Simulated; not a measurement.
# K6B2P4, a composed functional: a self-consistent calculation at fixed positions

Program: an electronic-structure code (development build), plane waves with its own PAW datasets. The cell is strained, with displaced atoms. It was generated, and needn't be a real material.

## Input

Lengths are in Å, energies in eV and positions fractional. Keys for the starting density, mixing and convergence are left out.

```yaml
crystal:
  lattice:
    - [4.508793, 4.301694, 0.018044]
    - [4.541319, -4.335932, 0.012492]
    - [3.092791, -0.017057, -8.179846]
  atoms:
    - { symbol: K, position: [0.171988, 0.273563, 0.516421] }
    - { symbol: K, position: [0.756387, 0.868513, 0.986302] }
    - { symbol: K, position: [0.861732, 0.71735, 0.470858] }
    - { symbol: K, position: [0.260584, 0.155742, 0.9942] }
    - { symbol: B, position: [0.747579, 0.273429, 0.724676] }
    - { symbol: B, position: [0.28236, 0.723606, 0.239206] }
    - { symbol: K, position: [0.349652, 0.637843, 0.754866] }
    - { symbol: K, position: [0.660735, 0.362859, 0.253338] }
    - { symbol: P, position: [0.592879, 0.160329, 0.628708] }
    - { symbol: P, position: [0.82888, 0.375329, 0.85948] }
    - { symbol: P, position: [0.385604, 0.860021, 0.342002] }
    - { symbol: P, position: [0.132202, 0.612336, 0.135346] }
kpoints:
  mp_grid: { grid: [3, 3, 3], shift: [0.5, 0.0, 0.0] }
magnetization:
  spin_polarized: false
scf:
  occupations: { method: fermi_dirac, width: 0.0608 }
  lower_state_search: "off"
hamiltonian:
  pseudopotentials: { kind: paw }
  xc: { exchange: { b88: 0.13, rpbe: 0.87 }, correlation: pbe }
basis:
  ecutwfc: 420
```

## Result

- Free energy: -12605.5695 eV per cell, -1050.4641 eV per atom (its zero depends on the PAW datasets)
- Energy extrapolated to zero smearing: -12605.5695 eV per cell
- Valence electrons: 80
- k-points at the start of the run: 14
- Spin: not polarised

Electrons near each atom are the smooth valence density's integral over a sphere (radii in Å: K 1.40, B 1.15, P 1.39). The spheres may overlap, only waves up to 11 Å⁻¹ are summed, and the values aren't ionic charges.

| Atom | Electrons |
|---|---|
| K 1 | 7.88 |
| K 2 | 7.88 |
| K 3 | 7.87 |
| K 4 | 7.86 |
| B 5 | 3.40 |
| B 6 | 3.40 |
| K 7 | 7.85 |
| K 8 | 7.86 |
| P 9 | 4.84 |
| P 10 | 4.89 |
| P 11 | 4.91 |
| P 12 | 4.82 |

Long-wave Fourier components of the smooth valence density, as the integral over the cell of the density times exp(-iG·r), in electrons:

| h k l | d, Å | Re | Im |
|---|---|---|---|
| 0 0 1 | 8.190 | 0.24 | -0.13 |
| 0 1 0 | 6.070 | -5.19 | -1.32 |
| 1 0 0 | 6.030 | -2.61 | -0.41 |
| 0 1 1 | 5.598 | 9.51 | 1.16 |
| 1 0 1 | 5.560 | -1.53 | -0.71 |
| 1 1 1 | 4.455 | 0.81 | 0.83 |
| 0 1 -1 | 4.378 | 1.35 | 0.40 |
| 1 0 -1 | 4.365 | -2.29 | 0.97 |
| 1 -1 0 | 4.319 | -0.75 | -1.83 |
| 1 1 0 | 4.238 | -4.13 | 1.63 |
| 0 0 2 | 4.095 | 5.79 | 2.02 |
| 0 1 2 | 3.878 | 9.05 | -0.92 |
| 1 0 2 | 3.863 | 9.78 | -0.31 |
| 1 -1 -1 | 3.822 | 10.9 | 0.82 |

This state isn't known to be the ground state.
